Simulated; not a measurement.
# Nb2PtPd5, PBE +U with spin-orbit coupling: a self-consistent calculation at fixed positions

Program: an electronic-structure code (development build), plane waves with its own PAW datasets. The cell is a crystal's, with a point defect. It was generated, and needn't be a real material.

## Input

Lengths are in Å, energies in eV and positions fractional. Keys for the starting density, mixing and convergence are left out.

```yaml
crystal:
  lattice:
    - [-1.848737, 1.994607, 4.05274]
    - [3.863515, 0.048565, 0.057825]
    - [1.945867, 5.866152, -3.94701]
  atoms:
    - { symbol: Nb, position: [0.973568, 0.925136, 0.984471], spin: 1, spin_axis: [0.26535, 0.79994, -0.53823] }
    - { symbol: Nb, position: [0.49995, 0.028497, 0.464074], spin: 1, spin_axis: [0.26535, 0.79994, -0.53823] }
    - { symbol: Pt, position: [0.162284, 0.27267, 0.645123] }
    - { symbol: Pd, position: [0.629475, 0.2605, 0.142393], spin: 1, spin_axis: [0.26535, 0.79994, -0.53823] }
    - { symbol: Pd, position: [0.335519, 0.778651, 0.867825], spin: 1, spin_axis: [0.26535, 0.79994, -0.53823] }
    - { symbol: Pd, position: [0.868687, 0.732425, 0.369056], spin: 1, spin_axis: [0.26535, 0.79994, -0.53823] }
    - { symbol: Pd, position: [0.248814, 0.479872, 0.258005], spin: 1, spin_axis: [0.26535, 0.79994, -0.53823] }
    - { symbol: Pd, position: [0.738043, 0.504544, 0.754926], spin: 1, spin_axis: [0.26535, 0.79994, -0.53823] }
kpoints:
  mp_grid: { grid: [4, 5, 3], shift: [0.0, 0.0, 0.5] }
magnetization:
  noncollinear: true
  spin_orbit: true
scf:
  occupations: { method: fermi_dirac, width: 0.0147 }
hamiltonian:
  pseudopotentials: { kind: paw_fr }
  xc: pbe
  hubbard: { projectors: atomic, sites: [{ species: Pd, l: d, u_eff: 3.52 }] }
basis:
  ecutwfc: 420
```

## Result

- Free energy: -56537.1270 eV per cell, -7067.1409 eV per atom (its zero depends on the PAW datasets)
- Energy extrapolated to zero smearing: -56537.1260 eV per cell
- Valence electrons: 134
- k-points at the start of the run: 60
- Spin: spinor wavefunctions, with every site's spin moment under 0.01 μB

Electrons near each atom are the smooth valence density's integral over a sphere (radii in Å: Nb 1.40, Pt 1.40, Pd 1.40). The spheres may overlap, only waves up to 11 Å⁻¹ are summed, and the values aren't ionic charges.

| Atom | Electrons |
|---|---|
| Nb 1 | 11.40 |
| Nb 2 | 11.38 |
| Pt 3 | 17.15 |
| Pd 4 | 17.65 |
| Pd 5 | 17.71 |
| Pd 6 | 17.59 |
| Pd 7 | 17.64 |
| Pd 8 | 17.61 |

Eigenvalues of the Hubbard occupation matrices (spin and orbital together):

- Pd 4 4d: 0.94 0.94 0.96 0.96 0.97 0.97 0.97 0.97 0.98 0.98
- Pd 5 4d: 0.94 0.94 0.95 0.95 0.96 0.96 0.97 0.97 0.98 0.98
- Pd 6 4d: 0.96 0.96 0.96 0.96 0.96 0.96 0.97 0.97 0.98 0.98
- Pd 7 4d: 0.95 0.95 0.96 0.96 0.97 0.97 0.97 0.97 0.98 0.98
- Pd 8 4d: 0.94 0.94 0.96 0.96 0.96 0.96 0.97 0.97 0.98 0.98

Long-wave Fourier components of the smooth valence density, as its integral over the cell times exp(-iG·r), in electrons:

| h k l | d, Å | Re | Im |
|---|---|---|---|
| 0 0 1 | 6.999 | 0.18 | -1.34 |
| 1 0 0 | 4.508 | -1.33 | -1.75 |
| 1 0 -1 | 4.053 | -9.99 | -1.66 |
| 1 0 1 | 3.572 | 0.15 | 2.87 |
| 0 1 0 | 3.526 | -13.0 | 1.48 |
| 0 0 2 | 3.499 | -19.3 | 8.41 |
| 0 1 1 | 3.448 | -0.39 | 5.00 |
| 1 -1 -1 | 3.447 | -12.0 | -4.38 |
| 1 -1 0 | 3.348 | -0.40 | -10.4 |
| 1 0 -2 | 2.970 | 0.46 | -0.87 |
| 0 1 -1 | 2.916 | 5.35 | 2.38 |
| 1 -1 -2 | 2.888 | -5.57 | 2.34 |
| 0 1 2 | 2.788 | -8.85 | 10.7 |
| 1 -1 1 | 2.721 | -7.94 | -1.54 |

This state isn't known to be the ground state.
